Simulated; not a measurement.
# Ti6Rh10, PBE: a self-consistent calculation at fixed positions

Program: an electronic-structure code (development build), plane waves with its own PAW datasets. The cell is strained, with displaced atoms. It was generated, and needn't be a real material.

## Input

Lengths are in Å, energies in eV and positions fractional. Keys for the starting density, mixing and convergence are left out.

```yaml
crystal:
  lattice:
    - [5.529501, -0.012956, -0.024706]
    - [-0.025187, 10.724617, 0.070784]
    - [-0.018806, 0.027716, 4.094707]
  atoms:
    - { symbol: Ti, position: [0.9933, 0.019231, 0.03576] }
    - { symbol: Ti, position: [0.466138, 0.507144, 0.053734] }
    - { symbol: Rh, position: [0.996267, 0.497564, 0.039994] }
    - { symbol: Rh, position: [0.517186, 0.013045, 0.991534] }
    - { symbol: Ti, position: [0.357544, 0.132162, 0.50585] }
    - { symbol: Ti, position: [0.623826, 0.869462, 0.487942] }
    - { symbol: Ti, position: [0.852716, 0.369571, 0.497472] }
    - { symbol: Ti, position: [0.169697, 0.633512, 0.529983] }
    - { symbol: Rh, position: [0.072961, 0.24652, 0.994781] }
    - { symbol: Rh, position: [0.904885, 0.763124, 0.986539] }
    - { symbol: Rh, position: [0.614914, 0.269765, 0.993553] }
    - { symbol: Rh, position: [0.389286, 0.726582, 0.974781] }
    - { symbol: Rh, position: [0.306681, 0.392859, 0.485713] }
    - { symbol: Rh, position: [0.683266, 0.607566, 0.484986] }
    - { symbol: Rh, position: [0.827556, 0.11473, 0.517474] }
    - { symbol: Rh, position: [0.19663, 0.897273, 0.49156] }
kpoints:
  mp_grid: { grid: [3, 2, 5], shift: [0.5, 0.5, 0.0] }
magnetization:
  spin_polarized: false
scf:
  occupations: { method: fermi_dirac }
  lower_state_search: "off"
hamiltonian:
  pseudopotentials: { kind: paw }
  xc: pbe
basis:
  ecutwfc: 420
```

## Result

- Free energy: -79037.2431 eV per cell, -4939.8277 eV per atom (its zero depends on the PAW datasets)
- Energy extrapolated to zero smearing: -79037.0857 eV per cell
- Valence electrons: 242
- k-points at the start of the run: 15
- Spin: not polarised

Electrons near each atom are the smooth valence density's integral over a sphere (radii in Å: Ti 1.40, Rh 1.40). The spheres may overlap, only waves up to 11 Å⁻¹ are summed, and the values aren't ionic charges.

| Atom | Electrons |
|---|---|
| Ti 1 | 11.24 |
| Ti 2 | 11.44 |
| Rh 3 | 16.43 |
| Rh 4 | 16.39 |
| Ti 5 | 10.99 |
| Ti 6 | 11.01 |
| Ti 7 | 11.17 |
| Ti 8 | 11.10 |
| Rh 9 | 16.41 |
| Rh 10 | 16.18 |
| Rh 11 | 16.32 |
| Rh 12 | 16.41 |
| Rh 13 | 16.45 |
| Rh 14 | 16.36 |
| Rh 15 | 16.47 |
| Rh 16 | 16.35 |

Long-wave Fourier components of the smooth valence density, as its integral over the cell times exp(-iG·r), in electrons:

| h k l | d, Å | Re | Im |
|---|---|---|---|
| 0 1 0 | 10.724 | -2.98 | -3.40 |
| 1 0 0 | 5.529 | 1.39 | -0.53 |
| 0 2 0 | 5.362 | 0.60 | -4.54 |
| 1 -1 0 | 4.924 | -9.45 | 8.61 |
| 1 1 0 | 4.905 | 1.95 | -2.09 |
| 0 0 1 | 4.094 | 7.46 | -3.90 |
| 1 -2 0 | 3.858 | -15.9 | -5.11 |
| 0 1 1 | 3.842 | -2.99 | 4.30 |
| 1 2 0 | 3.840 | 9.74 | -1.12 |
| 0 1 -1 | 3.808 | -0.05 | -7.02 |
| 0 3 0 | 3.575 | 4.70 | -3.63 |
| 1 0 -1 | 3.305 | 3.77 | 5.33 |
| 1 0 1 | 3.276 | 4.42 | 2.83 |
| 0 2 1 | 3.275 | -10.7 | -13.7 |

This state isn't known to be the ground state.
